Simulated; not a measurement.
# Si2TmRh2, r2SCAN: a self-consistent calculation at fixed positions

Program: an electronic-structure code (development build), plane waves with its own PAW datasets. The cell is a known structure type with other elements put in, then strained and with its atoms displaced. It was generated, and needn't be a real material.

## Input

Lengths are in Å, energies in eV and positions fractional. Keys for the starting density, mixing and convergence are left out.

```yaml
crystal:
  lattice:
    - [0.007178, 3.998077, -0.027228]
    - [3.994076, 0.007178, -0.029005]
    - [2.036222, 2.036042, -4.923139]
  atoms:
    - { symbol: Si, position: [0.341359, 0.372025, 0.321037] }
    - { symbol: Si, position: [0.638366, 0.629356, 0.743932] }
    - { symbol: Tm, position: [0.938248, 0.979138, 0.06437] }
    - { symbol: Rh, position: [0.730225, 0.23665, 0.504282] }
    - { symbol: Rh, position: [0.272999, 0.762198, 0.492209] }
kpoints:
  mp_grid: { grid: [5, 5, 4], shift: [0.5, 0.5, 0.0] }
magnetization:
  spin_polarized: false
scf:
  occupations: { method: cold, width: 0.0181 }
  lower_state_search: standard
hamiltonian:
  pseudopotentials: { kind: paw }
  xc: r2scan
basis:
  ecutwfc: 500
```

## Result

- Free energy: -27034.2272 eV per cell, -5406.8454 eV per atom (its zero depends on the PAW datasets)
- Energy extrapolated to zero smearing: -27034.2273 eV per cell
- Valence electrons: 65
- k-points at the start of the run: 51
- Spin: not polarised

Electrons near each atom are the smooth valence density's integral over a sphere (radii in Å: Si 1.40, Tm 1.40, Rh 1.40). The spheres may overlap, only waves up to 11 Å⁻¹ are summed, and the values aren't ionic charges.

| Atom | Electrons |
|---|---|
| Si 1 | 4.82 |
| Si 2 | 3.96 |
| Tm 3 | 20.92 |
| Rh 4 | 17.00 |
| Rh 5 | 17.05 |

Long-wave Fourier components of the smooth valence density, as its integral over the cell times exp(-iG·r), in electrons:

| h k l | d, Å | Re | Im |
|---|---|---|---|
| 0 0 1 | 4.894 | -11.6 | -7.77 |
| 1 0 1 | 3.719 | 17.8 | 0.06 |
| 0 1 1 | 3.717 | 14.1 | -4.37 |
| 1 0 0 | 3.683 | 10.8 | 6.55 |
| 0 1 0 | 3.679 | 17.0 | 2.31 |
| 1 1 1 | 2.830 | -3.23 | 1.35 |
| 1 -1 0 | 2.821 | -3.89 | 4.29 |
| 0 1 2 | 2.545 | 12.2 | -9.39 |
| 1 0 2 | 2.545 | 12.9 | -6.20 |
| 1 0 -1 | 2.511 | 14.0 | 10.2 |
| 0 1 -1 | 2.509 | 10.9 | 7.38 |
| 1 1 2 | 2.471 | 30.6 | -3.56 |
| 0 0 2 | 2.447 | 26.0 | -9.18 |
| 1 -1 -1 | 2.445 | 28.0 | 7.93 |

This state isn't known to be the ground state.
